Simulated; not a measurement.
# Be4O4, PBE: a self-consistent calculation at fixed positions

Program: an electronic-structure code (development build), plane waves with its own PAW datasets. The cell is disordered. It was generated, and needn't be a real material.

## Input

Lengths are in Å, energies in eV and positions fractional. Keys for the starting density, mixing and convergence are left out.

```yaml
crystal:
  lattice:
    - [4.108544, 0.040242, -0.355534]
    - [0.174046, 3.303707, -0.283357]
    - [0.490836, -0.629372, 4.114594]
  atoms:
    - { symbol: Be, position: [0.269942, 0.899045, 0.404497] }
    - { symbol: Be, position: [0.113937, 0.931706, 0.901854] }
    - { symbol: Be, position: [0.73934, 0.607671, 0.061632] }
    - { symbol: Be, position: [0.596674, 0.0476, 0.786239] }
    - { symbol: O, position: [0.06258, 0.4552, 0.557542] }
    - { symbol: O, position: [0.377798, 0.329538, 0.192853] }
    - { symbol: O, position: [0.563663, 0.494848, 0.551249] }
    - { symbol: O, position: [0.822221, 0.076218, 0.388843] }
kpoints:
  mp_grid: { grid: [5, 6, 5], shift: [0.5, 0.0, 0.0] }
magnetization:
  spin_polarized: false
scf:
  occupations: { method: fermi_dirac }
  lower_state_search: "off"
hamiltonian:
  pseudopotentials: { kind: paw }
  xc: pbe
basis:
  ecutwfc: 420
```

## Result

- Free energy: -2626.3237 eV per cell, -328.2905 eV per atom (its zero depends on the PAW datasets)
- Energy extrapolated to zero smearing: -2626.2750 eV per cell
- Valence electrons: 32
- k-points at the start of the run: 76
- Spin: not polarised

Electrons near each atom are the smooth valence density's integral over a sphere (radii in Å: Be 1.31, O 0.95). The spheres may overlap, only waves up to 11 Å⁻¹ are summed, and the values aren't ionic charges.

| Atom | Electrons |
|---|---|
| Be 1 | 2.74 |
| Be 2 | 2.23 |
| Be 3 | 2.20 |
| Be 4 | 2.76 |
| O 5 | 5.60 |
| O 6 | 5.69 |
| O 7 | 5.65 |
| O 8 | 5.69 |

Long-wave Fourier components of the smooth valence density, as the integral over the cell of the density times exp(-iG·r), in electrons:

| h k l | d, Å | Re | Im |
|---|---|---|---|
| 1 0 0 | 4.109 | -1.60 | 1.02 |
| 0 0 1 | 4.077 | -10.4 | -3.81 |
| 0 1 0 | 3.224 | -5.74 | -6.61 |
| 1 0 1 | 2.966 | -2.76 | -1.65 |
| 0 1 -1 | 2.870 | 8.15 | 4.16 |
| 1 0 -1 | 2.828 | -1.87 | -4.90 |
| 1 1 0 | 2.639 | 1.84 | 5.06 |
| 1 -1 0 | 2.445 | 3.93 | 2.99 |
| 1 1 -1 | 2.394 | -7.20 | 1.75 |
| 1 -1 1 | 2.314 | 1.93 | -7.01 |
| 0 1 1 | 2.286 | -0.05 | -1.47 |
| 1 1 1 | 2.071 | 2.21 | -0.63 |
| 2 0 0 | 2.055 | 2.39 | 1.00 |
| 0 0 2 | 2.039 | 2.90 | -2.74 |

This state isn't known to be the ground state.
